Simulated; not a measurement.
# Ru4B6, PBE: a self-consistent calculation at fixed positions

Program: an electronic-structure code (development build), plane waves with its own PAW datasets. The cell matches entry 1510952 of the Crystallography Open Database, at 1.039 times its volume per atom.

## Input

Lengths are in Å, energies in eV and positions fractional. Keys for the starting density, mixing and convergence are left out.

```yaml
crystal:
  lattice:
    - [1.471128, 2.548069, 0.0]
    - [-1.471128, 2.548069, 0.0]
    - [0.0, 0.0, 12.976374]
  atoms:
    - { symbol: Ru, position: [0.3333, 0.3334, 0.13985] }
    - { symbol: Ru, position: [0.6666, 0.6667, 0.63985] }
    - { symbol: Ru, position: [0.3333, 0.3334, 0.36015] }
    - { symbol: Ru, position: [0.6667, 0.6667, 0.86015] }
    - { symbol: B, position: [0.3333, 0.3334, 0.9722] }
    - { symbol: B, position: [0.6666, 0.6667, 0.4722] }
    - { symbol: B, position: [0.3333, 0.3334, 0.5278] }
    - { symbol: B, position: [0.6667, 0.6667, 0.0278] }
    - { symbol: B, position: [0.3333, 0.3334, 0.75] }
    - { symbol: B, position: [0.6666, 0.6667, 0.25] }
kpoints:
  mp_grid: { grid: [7, 7, 2], shift: [0.0, 0.0, 0.5] }
magnetization:
  spin_polarized: false
scf:
  occupations: { method: fermi_dirac, width: 0.1412 }
  lower_state_search: "off"
hamiltonian:
  pseudopotentials: { kind: paw }
  xc: pbe
basis:
  ecutwfc: 420
```

## Result

- Free energy: -24453.4779 eV per cell, -2445.3478 eV per atom (its zero depends on the PAW datasets)
- Energy extrapolated to zero smearing: -24453.3714 eV per cell
- Valence electrons: 82
- k-points at the start of the run: 49
- Spin: not polarised

Electrons near each atom are the smooth valence density's integral over a sphere (radii in Å: Ru 1.40, B 1.15). The spheres may overlap, only waves up to 11 Å⁻¹ are summed, and the values aren't ionic charges.

| Atom | Electrons |
|---|---|
| Ru 1 | 15.60 |
| Ru 2 | 15.60 |
| Ru 3 | 15.60 |
| Ru 4 | 15.60 |
| B 5 | 3.29 |
| B 6 | 3.29 |
| B 7 | 3.29 |
| B 8 | 3.29 |
| B 9 | 3.04 |
| B 10 | 3.04 |

Long-wave Fourier components of the smooth valence density, as its integral over the cell times exp(-iG·r), in electrons:

| h k l | d, Å | Re | Im |
|---|---|---|---|
| 0 0 2 | 6.488 | -6.10 | 0.00 |
| 0 0 4 | 3.244 | -30.6 | 0.00 |
| 1 1 0 | 2.548 | -19.2 | 0.00 |
| 0 1 0 | 2.548 | -19.2 | 0.01 |
| 1 0 0 | 2.548 | -19.2 | 0.00 |
| 1 1 1 | 2.500 | 18.9 | 0.00 |
| 1 1 -1 | 2.500 | -18.9 | 0.01 |
| 0 1 1 | 2.500 | -18.9 | 0.01 |
| 0 1 -1 | 2.500 | 18.9 | -0.01 |
| 1 0 1 | 2.500 | -18.9 | 0.00 |
| 1 0 -1 | 2.500 | 18.9 | 0.00 |
| 1 1 2 | 2.372 | 1.92 | 0.00 |
| 1 1 -2 | 2.372 | 1.92 | 0.00 |
| 0 1 2 | 2.372 | 1.92 | 0.00 |

This state isn't known to be the ground state.
